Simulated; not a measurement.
# RbF3V, r2SCAN +U: a self-consistent calculation at fixed positions

Program: an electronic-structure code (development build), plane waves with its own PAW datasets. The cell is strained, with displaced atoms. It was generated, and needn't be a real material.

## Input

Lengths are in Å, energies in eV and positions fractional. Keys for the starting density, mixing and convergence are left out.

```yaml
crystal:
  lattice:
    - [4.051884, 0.001152, -0.053849]
    - [0.001152, 4.177206, -0.031083]
    - [-0.053849, -0.031083, 4.095433]
  atoms:
    - { symbol: Rb, position: [0.009942, 0.996684, 0.970257] }
    - { symbol: F, position: [0.533254, 0.48135, 0.033308] }
    - { symbol: F, position: [0.015481, 0.504232, 0.564858] }
    - { symbol: F, position: [0.501382, 0.018724, 0.519781] }
    - { symbol: V, position: [0.484413, 0.473044, 0.499883] }
kpoints:
  mp_grid: { grid: [5, 4, 5], shift: [0.5, 0.5, 0.5] }
magnetization:
  spin_polarized: true
scf:
  occupations: { method: fermi_dirac }
hamiltonian:
  pseudopotentials: { kind: paw }
  xc: r2scan
  hubbard:
    projectors: all-electron-ortho-atomic
    sites: [{ species: V, l: d, u_eff: 5.02 }]
basis:
  ecutwfc: 500
```

## Result

- Free energy: -8629.1867 eV per cell, -1725.8373 eV per atom (its zero depends on the PAW datasets)
- Energy extrapolated to zero smearing: -8629.1867 eV per cell
- Valence electrons: 43
- k-points at the start of the run: 50
- Spin: collinear
- Total spin moment of the cell: about 3.0 μB

Electrons near each atom are the smooth valence density's integral over a sphere (radii in Å: Rb 1.40, F 0.96, V 1.40). The spheres may overlap, only waves up to 11 Å⁻¹ are summed, and the values aren't ionic charges. The spin moments are the program's own, from other spheres that don't overlap.

| Atom | Electrons | Spin moment, μB |
|---|---|---|
| Rb 1 | 7.52 | 0.00 |
| F 2 | 6.81 | 0.02 |
| F 3 | 6.81 | 0.02 |
| F 4 | 6.81 | 0.02 |
| V 5 | 12.59 | 2.13 |

Eigenvalues of the Hubbard occupation matrices (spin up; spin down):

- V 5 3d: 0.10 0.10 0.99 1.00 1.00; 0.03 0.04 0.04 0.09 0.09

Long-wave Fourier components of the smooth valence density, as its integral over the cell times exp(-iG·r), in electrons:

| h k l | d, Å | Re | Im |
|---|---|---|---|
| 0 1 0 | 4.177 | -10.3 | -2.88 |
| 0 0 1 | 4.094 | -10.1 | 3.01 |
| 1 0 0 | 4.051 | -10.3 | -0.58 |
| 0 1 -1 | 2.946 | 6.59 | 0.97 |
| 1 0 -1 | 2.918 | 6.86 | -1.24 |
| 1 1 0 | 2.908 | 6.51 | 2.89 |
| 1 -1 0 | 2.908 | 6.48 | -2.89 |
| 0 1 1 | 2.902 | 6.21 | 1.74 |
| 1 0 1 | 2.842 | 7.59 | 5.38 |
| 1 1 -1 | 2.405 | 10.2 | -0.65 |
| 1 -1 -1 | 2.380 | 9.58 | 1.89 |
| 1 -1 1 | 2.361 | 8.81 | -3.90 |
| 1 1 1 | 2.339 | 9.13 | -6.41 |
| 0 2 0 | 2.088 | 20.3 | 1.88 |

This state isn't known to be the ground state.
